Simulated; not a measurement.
# Al2CuTe3Se, r2SCAN with spin-orbit coupling: a self-consistent calculation at fixed positions

Program: an electronic-structure code (development build), plane waves with its own PAW datasets. The cell is a crystal's, with a point defect. It was generated, and needn't be a real material.

## Input

Lengths are in Å, energies in eV and positions fractional. Keys for the starting density, mixing and convergence are left out.

```yaml
crystal:
  lattice:
    - [-0.123158, 5.874826, 0.11659]
    - [5.95078, -0.123158, -0.101554]
    - [3.015332, 2.759281, -5.925316]
  atoms:
    - { symbol: Al, position: [0.527778, 0.474411, 0.02054] }
    - { symbol: Al, position: [0.796604, 0.239904, 0.499473] }
    - { symbol: Cu, position: [0.006463, 0.951678, 0.036783] }
    - { symbol: Te, position: [0.399925, 0.404624, 0.737177] }
    - { symbol: Se, position: [0.611507, 0.12707, 0.256291] }
    - { symbol: Te, position: [0.881658, 0.882948, 0.758512] }
    - { symbol: Te, position: [0.122334, 0.630975, 0.239803] }
kpoints:
  mp_grid: { grid: [4, 4, 3], shift: [0.5, 0.5, 0.0] }
magnetization:
  noncollinear: true
  spin_orbit: true
scf:
  occupations: { method: fermi_dirac, width: 0.1245 }
hamiltonian:
  pseudopotentials: { kind: paw_fr }
  xc: r2scan
basis:
  ecutwfc: 500
```

## Result

- Free energy: -34136.8692 eV per cell, -4876.6956 eV per atom (its zero depends on the PAW datasets)
- Energy extrapolated to zero smearing: -34136.7711 eV per cell
- Valence electrons: 89
- k-points at the start of the run: 24
- Spin: spinor wavefunctions, with every site's spin moment under 0.01 μB

Electrons near each atom are the smooth valence density's integral over a sphere (radii in Å: Al 1.40, Cu 1.40, Te 1.40, Se 1.40). The spheres may overlap, only waves up to 11 Å⁻¹ are summed, and the values aren't ionic charges.

| Atom | Electrons |
|---|---|
| Al 1 | 2.20 |
| Al 2 | 2.21 |
| Cu 3 | 18.69 |
| Te 4 | 14.12 |
| Se 5 | 15.07 |
| Te 6 | 14.33 |
| Te 7 | 14.42 |

Long-wave Fourier components of the smooth valence density, as its integral over the cell times exp(-iG·r), in electrons:

| h k l | d, Å | Re | Im |
|---|---|---|---|
| 0 0 1 | 5.927 | 17.0 | -4.92 |
| 0 1 1 | 5.385 | 14.1 | 3.02 |
| 1 0 0 | 5.341 | 13.9 | 2.15 |
| 0 1 0 | 5.245 | 14.6 | 4.32 |
| 1 0 1 | 5.180 | 15.7 | -5.18 |
| 1 -1 0 | 4.263 | 14.4 | -7.07 |
| 1 1 1 | 4.094 | 17.8 | 6.34 |
| 1 -1 -1 | 3.549 | 18.7 | -46.3 |
| 1 -1 1 | 3.380 | 11.5 | 33.8 |
| 1 1 0 | 3.375 | 19.9 | 45.9 |
| 1 1 2 | 3.362 | 13.4 | -45.6 |
| 0 1 2 | 3.342 | 14.0 | 0.46 |
| 1 0 -1 | 3.337 | 16.5 | 1.69 |
| 0 1 -1 | 3.242 | 14.6 | 11.6 |

This state isn't known to be the ground state.
